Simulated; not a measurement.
# Pb2Li2Cr2O8, a composed functional: a self-consistent calculation at fixed positions

Program: an electronic-structure code (development build), plane waves with its own PAW datasets. The cell is a known structure type with other elements put in, at an estimated volume. It was generated, and needn't be a real material.

## Input

Lengths are in Å, energies in eV and positions fractional. Keys for the starting density, mixing and convergence are left out.

```yaml
crystal:
  lattice:
    - [5.136543, 0.0, 0.0]
    - [-2.568271, 4.44838, 0.0]
    - [0.0, 0.0, 8.723974]
  atoms:
    - { symbol: Pb, position: [0.0, 0.0, 0.0] }
    - { symbol: Pb, position: [0.0, 0.0, 0.5] }
    - { symbol: Li, position: [0.3333, 0.6667, 0.182] }
    - { symbol: Li, position: [0.6667, 0.3333, 0.682] }
    - { symbol: Cr, position: [0.3333, 0.6667, 0.7951] }
    - { symbol: Cr, position: [0.6667, 0.3333, 0.2951] }
    - { symbol: O, position: [0.3333, 0.6667, 0.9731] }
    - { symbol: O, position: [0.6667, 0.3333, 0.4731] }
    - { symbol: O, position: [0.3864, 0.349, 0.2387] }
    - { symbol: O, position: [0.651, 0.0374, 0.2387] }
    - { symbol: O, position: [0.9626, 0.6136, 0.2387] }
    - { symbol: O, position: [0.349, 0.3864, 0.7387] }
    - { symbol: O, position: [0.0374, 0.651, 0.7387] }
    - { symbol: O, position: [0.6136, 0.9626, 0.7387] }
kpoints:
  mp_grid: { grid: [4, 4, 2], shift: [0.0, 0.0, 0.0] }
magnetization:
  spin_polarized: false
scf:
  occupations: { method: methfessel_paxton, width: 0.0589 }
  lower_state_search: "off"
hamiltonian:
  pseudopotentials: { kind: paw }
  xc: { exchange: { rpbe: 0.58, slater: 0.42 }, correlation: pbe }
basis:
  ecutwfc: 420
```

## Result

- Free energy: -35072.4912 eV per cell, -2505.1779 eV per atom (its zero depends on the PAW datasets)
- Energy extrapolated to zero smearing: -35072.4897 eV per cell
- Valence electrons: 110
- k-points at the start of the run: 14
- Spin: not polarised

Electrons near each atom are the smooth valence density's integral over a sphere (radii in Å: Pb 1.40, Li 1.40, Cr 1.40, O 0.95). The spheres may overlap, only waves up to 11 Å⁻¹ are summed, and the values aren't ionic charges.

| Atom | Electrons |
|---|---|
| Pb 1 | 11.71 |
| Pb 2 | 11.71 |
| Li 3 | 4.44 |
| Li 4 | 4.44 |
| Cr 5 | 18.57 |
| Cr 6 | 18.57 |
| O 7 | 5.84 |
| O 8 | 5.84 |
| O 9 | 5.83 |
| O 10 | 5.83 |
| O 11 | 5.83 |
| O 12 | 5.83 |
| O 13 | 5.83 |
| O 14 | 5.83 |

Long-wave Fourier components of the smooth valence density, as its integral over the cell times exp(-iG·r), in electrons:

| h k l | d, Å | Re | Im |
|---|---|---|---|
| 0 1 0 | 4.448 | -2.63 | 0.00 |
| 1 0 0 | 4.448 | -2.63 | 0.00 |
| 1 -1 0 | 4.448 | -2.65 | 0.00 |
| 0 0 2 | 4.362 | -23.4 | 7.53 |
| 0 1 1 | 3.963 | -19.8 | 15.2 |
| 0 1 -1 | 3.963 | 19.8 | 15.2 |
| 1 0 1 | 3.963 | 19.8 | -15.2 |
| 1 0 -1 | 3.963 | -19.8 | -15.2 |
| 1 -1 1 | 3.963 | -19.8 | 15.2 |
| 1 -1 -1 | 3.963 | 19.8 | 15.2 |
| 0 1 2 | 3.115 | 23.6 | -4.62 |
| 0 1 -2 | 3.115 | 23.6 | 4.62 |
| 1 0 2 | 3.115 | 23.6 | -4.62 |
| 1 0 -2 | 3.115 | 23.6 | 4.62 |

This state isn't known to be the ground state.
